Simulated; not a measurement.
# Cs2Cl, a composed functional: a self-consistent calculation at fixed positions

Program: an electronic-structure code (development build), plane waves with its own PAW datasets. The cell is a crystal's, with a point defect. It was generated, and needn't be a real material.

## Input

Lengths are in Å, energies in eV and positions fractional. Keys for the starting density, mixing and convergence are left out.

```yaml
crystal:
  lattice:
    - [4.273104, 0.03874, -4.25548]
    - [0.02685, 4.184293, -0.01189]
    - [4.121077, 0.01496, 4.103453]
  atoms:
    - { symbol: Cs, position: [0.972943, 0.14675, 0.963502] }
    - { symbol: Cs, position: [0.527602, 0.006443, 0.528289] }
    - { symbol: Cl, position: [0.025192, 0.485627, 0.435371] }
kpoints:
  mp_grid: { grid: [3, 4, 3], shift: [0.5, 0.0, 0.0] }
magnetization:
  spin_polarized: false
scf:
  occupations: { method: fermi_dirac, width: 0.0971 }
  lower_state_search: "off"
hamiltonian:
  pseudopotentials: { kind: paw }
  xc: { exchange: { rpbe: 0.37, rpw86: 0.63 }, correlation: pbesol }
basis:
  ecutwfc: 420
```

## Result

- Free energy: -12535.8026 eV per cell, -4178.6009 eV per atom (its zero depends on the PAW datasets)
- Energy extrapolated to zero smearing: -12535.7742 eV per cell
- Valence electrons: 25
- k-points at the start of the run: 19
- Spin: not polarised

Electrons near each atom are the smooth valence density's integral over a sphere (radii in Å: Cs 1.40, Cl 1.28). The spheres may overlap, only waves up to 11 Å⁻¹ are summed, and the values aren't ionic charges.

| Atom | Electrons |
|---|---|
| Cs 1 | 6.69 |
| Cs 2 | 6.67 |
| Cl 3 | 6.21 |

Long-wave Fourier components of the smooth valence density, as its integral over the cell times exp(-iG·r), in electrons:

| h k l | d, Å | Re | Im |
|---|---|---|---|
| 1 0 0 | 6.030 | 5.90 | 1.27 |
| 0 0 1 | 5.816 | -5.44 | 0.20 |
| 1 0 1 | 4.195 | 4.04 | -1.03 |
| 0 1 0 | 4.184 | 2.75 | -4.55 |
| 1 0 -1 | 4.177 | 5.32 | 2.43 |
| 1 1 0 | 3.459 | -5.17 | -1.52 |
| 1 -1 0 | 3.417 | -6.05 | 4.90 |
| 0 1 1 | 3.405 | 2.92 | 0.45 |
| 0 1 -1 | 3.388 | 1.78 | -5.19 |
| 2 0 0 | 3.015 | 9.13 | -1.13 |
| 1 1 1 | 2.981 | 8.62 | -1.41 |
| 1 1 -1 | 2.964 | 7.66 | -4.12 |
| 1 -1 -1 | 2.948 | 7.54 | 0.21 |
| 1 -1 1 | 2.944 | 6.85 | 2.44 |

This state isn't known to be the ground state.
